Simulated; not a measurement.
# K6Si2C4, PBE: a self-consistent calculation at fixed positions

Program: an electronic-structure code (development build), plane waves with its own PAW datasets. The cell is disordered. It was generated, and needn't be a real material.

## Input

Lengths are in Å, energies in eV and positions fractional. Keys for the starting density, mixing and convergence are left out.

```yaml
crystal:
  lattice:
    - [7.938077, -0.874058, 0.491462]
    - [-1.115383, 8.236335, -0.051558]
    - [-0.776556, -0.57888, 5.720918]
  atoms:
    - { symbol: K, position: [0.316787, 0.439212, 0.455168] }
    - { symbol: K, position: [0.414492, 0.970225, 0.427132] }
    - { symbol: K, position: [0.033697, 0.692802, 0.71613] }
    - { symbol: K, position: [0.557329, 0.690753, 0.988486] }
    - { symbol: Si, position: [0.643013, 0.271749, 0.202659] }
    - { symbol: Si, position: [0.652922, 0.361987, 0.789838] }
    - { symbol: K, position: [0.212342, 0.147434, 0.914033] }
    - { symbol: K, position: [0.907485, 0.072163, 0.377568] }
    - { symbol: C, position: [0.903809, 0.715491, 0.206055] }
    - { symbol: C, position: [0.91051, 0.469186, 0.269885] }
    - { symbol: C, position: [0.712047, 0.751137, 0.508441] }
    - { symbol: C, position: [0.706848, 0.995841, 0.777608] }
kpoints:
  mp_grid: { grid: [3, 3, 3], shift: [0.5, 0.5, 0.5] }
magnetization:
  spin_polarized: false
scf:
  occupations: { method: fermi_dirac }
  lower_state_search: "off"
hamiltonian:
  pseudopotentials: { kind: paw }
  xc: pbe
basis:
  ecutwfc: 420
```

## Result

- Free energy: -11481.5869 eV per cell, -956.7989 eV per atom (its zero depends on the PAW datasets)
- Energy extrapolated to zero smearing: -11481.4352 eV per cell
- Valence electrons: 78
- k-points at the start of the run: 14
- Spin: not polarised

Electrons near each atom are the smooth valence density's integral over a sphere (radii in Å: K 1.40, Si 1.40, C 1.06). The spheres may overlap, only waves up to 11 Å⁻¹ are summed, and the values aren't ionic charges.

| Atom | Electrons |
|---|---|
| K 1 | 7.83 |
| K 2 | 7.86 |
| K 3 | 7.84 |
| K 4 | 7.86 |
| Si 5 | 2.90 |
| Si 6 | 2.78 |
| K 7 | 7.82 |
| K 8 | 7.87 |
| C 9 | 3.08 |
| C 10 | 3.12 |
| C 11 | 3.05 |
| C 12 | 3.05 |

Long-wave Fourier components of the smooth valence density, as its integral over the cell times exp(-iG·r), in electrons:

| h k l | d, Å | Re | Im |
|---|---|---|---|
| 0 1 0 | 8.020 | 3.40 | 4.49 |
| 1 0 0 | 7.736 | -0.90 | 3.64 |
| 1 -1 0 | 6.422 | 7.88 | -0.03 |
| 0 0 1 | 5.759 | -7.71 | -2.13 |
| 1 1 0 | 4.983 | -7.95 | 1.56 |
| 0 1 -1 | 4.930 | 1.90 | 0.29 |
| 1 0 -1 | 4.821 | -6.28 | 2.18 |
| 0 1 1 | 4.461 | -6.72 | 0.42 |
| 1 0 1 | 4.442 | 1.56 | 1.97 |
| 1 -1 1 | 4.317 | 9.81 | -3.24 |
| 1 -1 -1 | 4.259 | 1.70 | -5.45 |
| 1 1 -1 | 4.015 | 4.01 | -10.3 |
| 0 2 0 | 4.010 | 1.00 | -10.0 |
| 1 -2 0 | 3.988 | -3.62 | 5.00 |

This state isn't known to be the ground state.
